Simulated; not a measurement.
# Pb2Ni3S2, LDA with spin-orbit coupling: a self-consistent calculation at fixed positions

Program: an electronic-structure code (development build), plane waves with its own PAW datasets. The cell is strained, with displaced atoms. It was generated, and needn't be a real material.

## Input

Lengths are in Å, energies in eV and positions fractional. Keys for the starting density, mixing and convergence are left out.

```yaml
crystal:
  lattice:
    - [2.815888, -1.63951, -4.590454]
    - [-0.009855, 3.256427, -4.588497]
    - [2.842064, 1.643243, 4.605163]
  atoms:
    - { symbol: Pb, position: [0.016191, 0.019602, 0.020778] }
    - { symbol: Pb, position: [0.491354, 0.480868, 0.433298] }
    - { symbol: Ni, position: [0.537381, 0.977233, 0.524805], spin: 2, spin_axis: [0.50022, -0.29124, -0.81545] }
    - { symbol: Ni, position: [0.008993, 0.51756, 0.553472], spin: 2, spin_axis: [0.50022, -0.29124, -0.81545] }
    - { symbol: Ni, position: [0.953295, 0.085647, 0.533182], spin: 2, spin_axis: [0.50022, -0.29124, -0.81545] }
    - { symbol: S, position: [0.308134, 0.21879, 0.83551] }
    - { symbol: S, position: [0.660362, 0.734445, 0.132882] }
kpoints:
  mp_grid: { grid: [4, 4, 4], shift: [0.0, 0.0, 0.5] }
magnetization:
  noncollinear: true
  spin_orbit: true
scf:
  occupations: { method: fermi_dirac, width: 0.0385 }
hamiltonian:
  pseudopotentials: { kind: paw_fr }
  xc: lda
basis:
  ecutwfc: 420
```

## Result

- Free energy: -42339.2994 eV per cell, -6048.4713 eV per atom (its zero depends on the PAW datasets)
- Energy extrapolated to zero smearing: -42339.2901 eV per cell
- Valence electrons: 94
- k-points at the start of the run: 64
- Spin: spinor wavefunctions, with every site's spin moment under 0.01 μB

Electrons near each atom are the smooth valence density's integral over a sphere (radii in Å: Pb 1.40, Ni 1.38, S 1.32). The spheres may overlap, only waves up to 11 Å⁻¹ are summed, and the values aren't ionic charges.

| Atom | Electrons |
|---|---|
| Pb 1 | 12.01 |
| Pb 2 | 12.13 |
| Ni 3 | 17.92 |
| Ni 4 | 17.55 |
| Ni 5 | 17.89 |
| S 6 | 5.55 |
| S 7 | 5.23 |

Long-wave Fourier components of the smooth valence density, as its integral over the cell times exp(-iG·r), in electrons:

| h k l | d, Å | Re | Im |
|---|---|---|---|
| 0 0 1 | 4.628 | -40.3 | 5.89 |
| 1 0 0 | 4.610 | 11.8 | 5.43 |
| 0 1 0 | 4.610 | 13.9 | -6.55 |
| 1 1 -1 | 4.595 | 14.0 | 5.51 |
| 1 0 -1 | 3.999 | -1.72 | -15.8 |
| 0 1 -1 | 3.997 | -1.29 | 0.89 |
| 1 1 0 | 3.983 | -3.39 | -1.93 |
| 0 1 1 | 2.830 | 5.53 | 6.31 |
| 1 0 1 | 2.829 | 1.92 | 0.92 |
| 1 1 -2 | 2.828 | 4.11 | -11.0 |
| 1 -1 0 | 2.826 | 1.36 | 13.5 |
| 2 1 -1 | 2.815 | 5.27 | -1.18 |
| 1 2 -1 | 2.813 | 6.59 | 8.05 |
| 1 0 -2 | 2.416 | 6.09 | 19.1 |

This state isn't known to be the ground state.
